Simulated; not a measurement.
# SnVFe2, PBE: a self-consistent calculation at fixed positions

Program: an electronic-structure code (development build), plane waves with its own PAW datasets. The cell is strained, with displaced atoms. It was generated, and needn't be a real material.

## Input

Lengths are in Å, energies in eV and positions fractional. Keys for the starting density, mixing and convergence are left out.

```yaml
crystal:
  lattice:
    - [0.014734, 3.159681, 3.033946]
    - [3.088647, 0.023875, 3.024805]
    - [3.025311, 3.087203, 0.087212]
  atoms:
    - { symbol: Sn, position: [0.951581, 0.998874, 0.015536] }
    - { symbol: V, position: [0.56013, 0.495611, 0.417929] }
    - { symbol: Fe, position: [0.259547, 0.253042, 0.209204] }
    - { symbol: Fe, position: [0.799411, 0.713817, 0.761631] }
kpoints:
  mp_grid: { grid: [5, 5, 5], shift: [0.5, 0.0, 0.5] }
magnetization:
  spin_polarized: false
scf:
  occupations: { method: fermi_dirac }
  lower_state_search: "off"
hamiltonian:
  pseudopotentials: { kind: paw }
  xc: pbe
basis:
  ecutwfc: 420
```

## Result

- Free energy: -17896.7996 eV per cell, -4474.1999 eV per atom (its zero depends on the PAW datasets)
- Energy extrapolated to zero smearing: -17896.7157 eV per cell
- Valence electrons: 59
- k-points at the start of the run: 63
- Spin: not polarised

Electrons near each atom are the smooth valence density's integral over a sphere (radii in Å: Sn 1.40, V 1.40, Fe 1.40). The spheres may overlap, only waves up to 11 Å⁻¹ are summed, and the values aren't ionic charges.

| Atom | Electrons |
|---|---|
| Sn 1 | 12.69 |
| V 2 | 12.36 |
| Fe 3 | 15.90 |
| Fe 4 | 16.02 |

Long-wave Fourier components of the smooth valence density, as the integral over the cell of the density times exp(-iG·r), in electrons:

| h k l | d, Å | Re | Im |
|---|---|---|---|
| 1 1 1 | 3.568 | -4.28 | 0.40 |
| 1 0 0 | 3.542 | 3.32 | 5.65 |
| 0 1 0 | 3.530 | -3.08 | -0.51 |
| 0 0 1 | 3.433 | 5.19 | -5.04 |
| 1 0 1 | 3.110 | -5.66 | 5.06 |
| 0 1 1 | 3.049 | -7.31 | -0.87 |
| 1 1 0 | 2.984 | -7.33 | 1.47 |
| 1 -1 0 | 2.195 | 28.3 | -5.82 |
| 2 1 1 | 2.188 | 28.4 | -1.48 |
| 1 2 1 | 2.161 | 29.6 | 4.50 |
| 1 1 2 | 2.159 | 27.4 | 6.26 |
| 0 1 -1 | 2.120 | 27.9 | -2.02 |
| 1 0 -1 | 2.105 | 25.7 | -7.25 |
| 2 0 1 | 1.885 | -7.09 | 5.33 |

This state isn't known to be the ground state. Spin polarisation was switched off, and a magnetic state may lie much lower.
